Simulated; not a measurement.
# Sr3OFe, r2SCAN with spin-orbit coupling: a self-consistent calculation at fixed positions

Program: an electronic-structure code (development build), plane waves with its own PAW datasets. The cell is a known structure type with other elements put in, at an estimated volume. It was generated, and needn't be a real material.

## Input

Lengths are in Å, energies in eV and positions fractional. Keys for the starting density, mixing and convergence are left out.

```yaml
crystal:
  lattice:
    - [4.885644, 0.0, 0.0]
    - [0.0, 4.885644, 0.0]
    - [0.0, 0.0, 4.885644]
  atoms:
    - { symbol: Sr, position: [0.0, 0.5, 0.5] }
    - { symbol: Sr, position: [0.5, 0.0, 0.5] }
    - { symbol: Sr, position: [0.5, 0.5, 0.0] }
    - { symbol: O, position: [0.5, 0.5, 0.5] }
    - { symbol: Fe, position: [0.0, 0.0, 0.0], spin: 4, spin_axis: [1.0, 0.0, 0.0] }
kpoints:
  mp_grid: { grid: [4, 4, 4], shift: [0.5, 0.5, 0.5] }
magnetization:
  noncollinear: true
  spin_orbit: true
scf:
  occupations: { method: fermi_dirac }
hamiltonian:
  pseudopotentials: { kind: paw_fr }
  xc: r2scan
basis:
  ecutwfc: 500
```

## Result

- Free energy: -15706.5562 eV per cell, -3141.3112 eV per atom (its zero depends on the PAW datasets)
- Energy extrapolated to zero smearing: -15706.5140 eV per cell
- Valence electrons: 52
- k-points at the start of the run: 64 (the crystal's symmetry wasn't imposed)
- Spin: spinor wavefunctions
- Total spin moment of the cell: about (2.5, 0.0, 0.0) μB

Electrons near each atom are the smooth valence density's integral over a sphere (radii in Å: Sr 1.40, O 0.95, Fe 1.40). The spheres may overlap, only waves up to 11 Å⁻¹ are summed, and the values aren't ionic charges. The spin moments are the program's own, under a smooth weight round each atom that overlaps its neighbours', so an atom can show some of a neighbour's spin and they needn't add up to the total.

| Atom | Electrons | Spin moment (x, y, z), μB |
|---|---|---|
| Sr 1 | 8.17 | -0.05, 0.00, 0.00 |
| Sr 2 | 8.17 | -0.04, 0.00, 0.00 |
| Sr 3 | 8.17 | -0.04, 0.00, 0.00 |
| O 4 | 5.76 | -0.01, 0.00, 0.00 |
| Fe 5 | 15.10 | 2.75, 0.00, 0.00 |

Long-wave Fourier components of the smooth valence density, as its integral over the cell times exp(-iG·r), in electrons:

| h k l | d, Å | Re | Im |
|---|---|---|---|
| 0 0 1 | 4.886 | 1.42 | 0.00 |
| 0 1 0 | 4.886 | 1.42 | 0.00 |
| 1 0 0 | 4.886 | 1.45 | 0.00 |
| 0 1 1 | 3.455 | 11.9 | 0.00 |
| 0 1 -1 | 3.455 | 11.8 | 0.00 |
| 1 0 1 | 3.455 | 11.8 | 0.00 |
| 1 0 -1 | 3.455 | 11.8 | 0.00 |
| 1 1 0 | 3.455 | 11.8 | 0.00 |
| 1 -1 0 | 3.455 | 11.8 | 0.00 |
| 1 1 1 | 2.821 | 19.3 | 0.00 |
| 1 1 -1 | 2.821 | 19.3 | 0.00 |
| 1 -1 1 | 2.821 | 19.3 | 0.00 |
| 1 -1 -1 | 2.821 | 19.3 | 0.00 |
| 0 0 2 | 2.443 | 24.5 | 0.00 |

This state isn't known to be the ground state.
